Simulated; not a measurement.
# La2Be2Ge6, PBE: a self-consistent calculation at fixed positions

Program: an electronic-structure code (development build), plane waves with its own PAW datasets. The cell is a known structure type with other elements put in, at an estimated volume. It was generated, and needn't be a real material.

## Input

Lengths are in Å, energies in eV and positions fractional. Keys for the starting density, mixing and convergence are left out.

```yaml
crystal:
  lattice:
    - [3.059846, 5.299804, 0.0]
    - [-3.059846, 5.299804, 0.0]
    - [0.0, 0.0, 5.690946]
  atoms:
    - { symbol: La, position: [0.3333, 0.3334, 0.75] }
    - { symbol: La, position: [0.6666, 0.6667, 0.25] }
    - { symbol: Be, position: [0.0, 0.0, 0.0] }
    - { symbol: Be, position: [0.0, 0.0, 0.5] }
    - { symbol: Ge, position: [0.19335, 0.19335, 0.25] }
    - { symbol: Ge, position: [0.80665, 0.3867, 0.75] }
    - { symbol: Ge, position: [0.6133, 0.19335, 0.25] }
    - { symbol: Ge, position: [0.80665, 0.80665, 0.75] }
    - { symbol: Ge, position: [0.19335, 0.6133, 0.25] }
    - { symbol: Ge, position: [0.3867, 0.80665, 0.75] }
kpoints:
  mp_grid: { grid: [4, 4, 3], shift: [0.0, 0.0, 0.5] }
magnetization:
  spin_polarized: false
scf:
  occupations: { method: gaussian, width: 0.171 }
  lower_state_search: "off"
hamiltonian:
  pseudopotentials: { kind: paw }
  xc: pbe
basis:
  ecutwfc: 420
```

## Result

- Free energy: -38457.0678 eV per cell, -3845.7068 eV per atom (its zero depends on the PAW datasets)
- Energy extrapolated to zero smearing: -38457.0103 eV per cell
- Valence electrons: 110
- k-points at the start of the run: 14
- Spin: not polarised

Electrons near each atom are the smooth valence density's integral over a sphere (radii in Å: La 1.40, Be 1.31, Ge 1.40). The spheres may overlap, only waves up to 11 Å⁻¹ are summed, and the values aren't ionic charges.

| Atom | Electrons |
|---|---|
| La 1 | 8.31 |
| La 2 | 8.31 |
| Be 3 | 1.78 |
| Be 4 | 1.78 |
| Ge 5 | 13.06 |
| Ge 6 | 13.06 |
| Ge 7 | 13.06 |
| Ge 8 | 13.06 |
| Ge 9 | 13.06 |
| Ge 10 | 13.06 |

Long-wave Fourier components of the smooth valence density, as its integral over the cell times exp(-iG·r), in electrons:

| h k l | d, Å | Re | Im |
|---|---|---|---|
| 0 1 0 | 5.300 | -6.47 | 0.00 |
| 1 0 0 | 5.300 | -6.47 | 0.00 |
| 1 1 0 | 5.300 | -6.46 | 0.00 |
| 0 1 1 | 3.878 | -16.8 | 0.00 |
| 0 1 -1 | 3.878 | 16.8 | 0.00 |
| 1 0 1 | 3.878 | -16.8 | 0.00 |
| 1 0 -1 | 3.878 | 16.8 | 0.00 |
| 1 1 1 | 3.878 | 16.8 | 0.00 |
| 1 1 -1 | 3.878 | -16.8 | 0.00 |
| 1 -1 0 | 3.060 | -5.48 | 0.01 |
| 1 2 0 | 3.060 | -5.48 | 0.00 |
| 2 1 0 | 3.060 | -5.48 | 0.00 |
| 0 0 2 | 2.845 | -62.5 | 0.00 |
| 0 2 0 | 2.650 | -26.9 | 0.00 |

This state isn't known to be the ground state.
